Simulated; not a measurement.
# V2Ni4, PBE: a self-consistent calculation at fixed positions

Program: an electronic-structure code (development build), plane waves with its own PAW datasets. The cell is a crystal's, with a point defect. It was generated, and needn't be a real material.

## Input

Lengths are in Å, energies in eV and positions fractional. Keys for the starting density, mixing and convergence are left out.

```yaml
crystal:
  lattice:
    - [2.600845, -0.058144, 3.54931]
    - [2.488808, 0.040595, -3.468526]
    - [1.231304, 3.987102, -1.787409]
  atoms:
    - { symbol: V, position: [0.991898, 0.998591, 0.015356] }
    - { symbol: Ni, position: [0.481123, 0.450269, 0.056373] }
    - { symbol: V, position: [0.505053, 0.109621, 0.675317] }
    - { symbol: Ni, position: [0.980105, 0.693768, 0.663112] }
    - { symbol: Ni, position: [0.07131, 0.374322, 0.399062] }
    - { symbol: Ni, position: [0.497578, 0.850928, 0.315131] }
kpoints:
  mp_grid: { grid: [4, 5, 5], shift: [0.5, 0.0, 0.0] }
magnetization:
  spin_polarized: false
scf:
  occupations: { method: fermi_dirac, width: 0.051 }
  lower_state_search: "off"
hamiltonian:
  pseudopotentials: { kind: paw }
  xc: pbe
basis:
  ecutwfc: 420
```

## Result

- Free energy: -29183.6590 eV per cell, -4863.9432 eV per atom (its zero depends on the PAW datasets)
- Energy extrapolated to zero smearing: -29183.6264 eV per cell
- Valence electrons: 98
- k-points at the start of the run: 50
- Spin: not polarised

Electrons near each atom are the smooth valence density's integral over a sphere (radii in Å: V 1.40, Ni 1.38). The spheres may overlap, only waves up to 11 Å⁻¹ are summed, and the values aren't ionic charges.

| Atom | Electrons |
|---|---|
| V 1 | 12.52 |
| Ni 2 | 17.96 |
| V 3 | 12.55 |
| Ni 4 | 17.91 |
| Ni 5 | 18.07 |
| Ni 6 | 18.16 |

Long-wave Fourier components of the smooth valence density, as the integral over the cell of the density times exp(-iG·r), in electrons:

| h k l | d, Å | Re | Im |
|---|---|---|---|
| 1 0 0 | 4.182 | -1.54 | -6.00 |
| 0 0 1 | 3.966 | -6.56 | -7.36 |
| 0 1 1 | 3.628 | -2.89 | -0.70 |
| 0 1 0 | 3.596 | -4.08 | 4.79 |
| 1 -1 -1 | 3.240 | -0.17 | -3.79 |
| 1 -1 0 | 3.175 | -0.68 | 3.11 |
| 1 0 -1 | 2.909 | -6.25 | -10.4 |
| 1 0 1 | 2.847 | -17.7 | 15.7 |
| 1 1 0 | 2.427 | -11.2 | 6.92 |
| 1 1 1 | 2.418 | 11.5 | 3.95 |
| 0 1 2 | 2.226 | -5.10 | -11.2 |
| 0 1 -1 | 2.204 | 2.86 | -6.72 |
| 1 -1 -2 | 2.139 | 51.9 | 13.3 |
| 1 -2 -1 | 2.099 | -0.71 | 14.6 |

This state isn't known to be the ground state. Spin polarisation was switched off, and a magnetic state may lie much lower.
